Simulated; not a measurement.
# ZrNi5, r2SCAN: a self-consistent calculation at fixed positions

Program: an electronic-structure code (development build), plane waves with its own PAW datasets. The cell is strained, with displaced atoms. It was generated, and needn't be a real material.

## Input

Lengths are in Å, energies in eV and positions fractional. Keys for the starting density, mixing and convergence are left out.

```yaml
crystal:
  lattice:
    - [-0.060854, 3.428349, 3.375852]
    - [3.28284, 0.005387, 3.309611]
    - [3.331086, 3.410353, -0.042858]
  atoms:
    - { symbol: Zr, position: [0.996687, 0.96051, 0.993451] }
    - { symbol: Ni, position: [0.266065, 0.161277, 0.276401] }
    - { symbol: Ni, position: [0.587106, 0.630108, 0.650637] }
    - { symbol: Ni, position: [0.165517, 0.582697, 0.617747] }
    - { symbol: Ni, position: [0.608144, 0.651053, 0.115756] }
    - { symbol: Ni, position: [0.648026, 0.099211, 0.599061] }
kpoints:
  mp_grid: { grid: [5, 5, 5], shift: [0.5, 0.0, 0.5] }
magnetization:
  spin_polarized: false
scf:
  occupations: { method: gaussian, width: 0.1701 }
  lower_state_search: "off"
hamiltonian:
  pseudopotentials: { kind: paw }
  xc: r2scan
basis:
  ecutwfc: 500
```

## Result

- Free energy: -33422.4979 eV per cell, -5570.4163 eV per atom (its zero depends on the PAW datasets)
- Energy extrapolated to zero smearing: -33422.4436 eV per cell
- Valence electrons: 102
- k-points at the start of the run: 63
- Spin: not polarised

Electrons near each atom are the smooth valence density's integral over a sphere (radii in Å: Zr 1.40, Ni 1.38). The spheres may overlap, only waves up to 11 Å⁻¹ are summed, and the values aren't ionic charges.

| Atom | Electrons |
|---|---|
| Zr 1 | 10.04 |
| Ni 2 | 17.64 |
| Ni 3 | 18.16 |
| Ni 4 | 18.05 |
| Ni 5 | 18.10 |
| Ni 6 | 18.05 |

Long-wave Fourier components of the smooth valence density, as its integral over the cell times exp(-iG·r), in electrons:

| h k l | d, Å | Re | Im |
|---|---|---|---|
| 1 0 0 | 3.950 | -20.0 | 1.55 |
| 0 0 1 | 3.923 | -15.9 | 6.65 |
| 1 1 1 | 3.855 | -16.3 | -6.41 |
| 0 1 0 | 3.847 | -4.61 | 11.0 |
| 1 0 1 | 3.417 | -5.19 | 3.79 |
| 1 1 0 | 3.363 | -4.80 | -4.25 |
| 0 1 1 | 3.336 | -8.37 | -3.45 |
| 1 0 -1 | 2.408 | 15.3 | 4.72 |
| 2 1 1 | 2.405 | 16.5 | 4.37 |
| 1 -1 0 | 2.391 | 14.9 | 7.66 |
| 0 1 -1 | 2.389 | 13.1 | 15.6 |
| 1 1 2 | 2.383 | 15.1 | 8.88 |
| 1 2 1 | 2.331 | 11.2 | 8.72 |
| 2 0 1 | 2.065 | 25.5 | 20.5 |

This state isn't known to be the ground state.
